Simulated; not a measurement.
# H6FeTe2, a composed functional: a self-consistent calculation at fixed positions

Program: an electronic-structure code (development build), plane waves with its own PAW datasets. The cell is a known structure type with other elements put in, then strained and with its atoms displaced. It was generated, and needn't be a real material.

## Input

Lengths are in Å, energies in eV and positions fractional. Keys for the starting density, mixing and convergence are left out.

```yaml
crystal:
  lattice:
    - [-0.114915, 3.509344, 3.422568]
    - [3.486513, -0.13508, 3.442733]
    - [3.413147, 3.456143, -0.061714]
  atoms:
    - { symbol: H, position: [0.760775, 0.247925, 0.242192] }
    - { symbol: H, position: [0.247674, 0.746071, 0.246887] }
    - { symbol: H, position: [0.207697, 0.780634, 0.74323] }
    - { symbol: H, position: [0.761519, 0.225043, 0.775343] }
    - { symbol: H, position: [0.248138, 0.260496, 0.745718] }
    - { symbol: H, position: [0.746721, 0.722426, 0.261814] }
    - { symbol: Fe, position: [0.003003, 0.01339, 0.992204] }
    - { symbol: Te, position: [0.270946, 0.243411, 0.250917] }
    - { symbol: Te, position: [0.721179, 0.774383, 0.733914] }
kpoints:
  mp_grid: { grid: [3, 3, 3], shift: [0, 0, 0] }
magnetization:
  spin_polarized: false
scf:
  occupations: { method: gaussian, width: 0.0269 }
hamiltonian:
  pseudopotentials: { kind: paw }
  xc: { preset: r2scan0, exx: 0.178 }
basis:
  ecutwfc: 500
```

## Result

The hybrid ran on the mesh above. Its free energy and density were then corrected to a 5×4×5 mesh, by adding the change that an r2SCAN run showed between the two meshes.

- Free energy: -18560.0351 eV per cell, -2062.2261 eV per atom (its zero depends on the PAW datasets)
- Valence electrons: 54
- k-points at the start of the run: 14
- Spin: not polarised

Electrons near each atom are the smooth valence density's integral over a sphere (radii in Å: H 0.66, Fe 1.40, Te 1.40). The spheres may overlap, only waves up to 11 Å⁻¹ are summed, and the values aren't ionic charges.

| Atom | Electrons |
|---|---|
| H 1 | 0.62 |
| H 2 | 0.59 |
| H 3 | 0.62 |
| H 4 | 0.64 |
| H 5 | 0.61 |
| H 6 | 0.56 |
| Fe 7 | 16.14 |
| Te 8 | 13.88 |
| Te 9 | 13.88 |

Long-wave Fourier components of the smooth valence density, as its integral over the cell times exp(-iG·r), in electrons:

| h k l | d, Å | Re | Im |
|---|---|---|---|
| 0 1 0 | 4.134 | 15.5 | -1.28 |
| 1 0 0 | 4.103 | 9.96 | -0.30 |
| 0 0 1 | 4.024 | 12.0 | 0.59 |
| 1 1 1 | 3.929 | 15.5 | -0.66 |
| 1 0 1 | 3.546 | -6.69 | -0.76 |
| 0 1 1 | 3.503 | -7.08 | -0.12 |
| 1 1 0 | 3.463 | -7.02 | -0.66 |
| 1 -1 0 | 2.562 | 24.6 | 1.83 |
| 0 1 -1 | 2.507 | 24.4 | -3.42 |
| 1 0 -1 | 2.479 | 24.5 | -1.12 |
| 2 1 1 | 2.448 | 23.6 | 0.00 |
| 1 2 1 | 2.447 | 24.0 | -1.98 |
| 1 1 2 | 2.428 | 23.7 | 0.91 |
| 1 -1 1 | 2.175 | 4.89 | 0.66 |

This state isn't known to be the ground state.
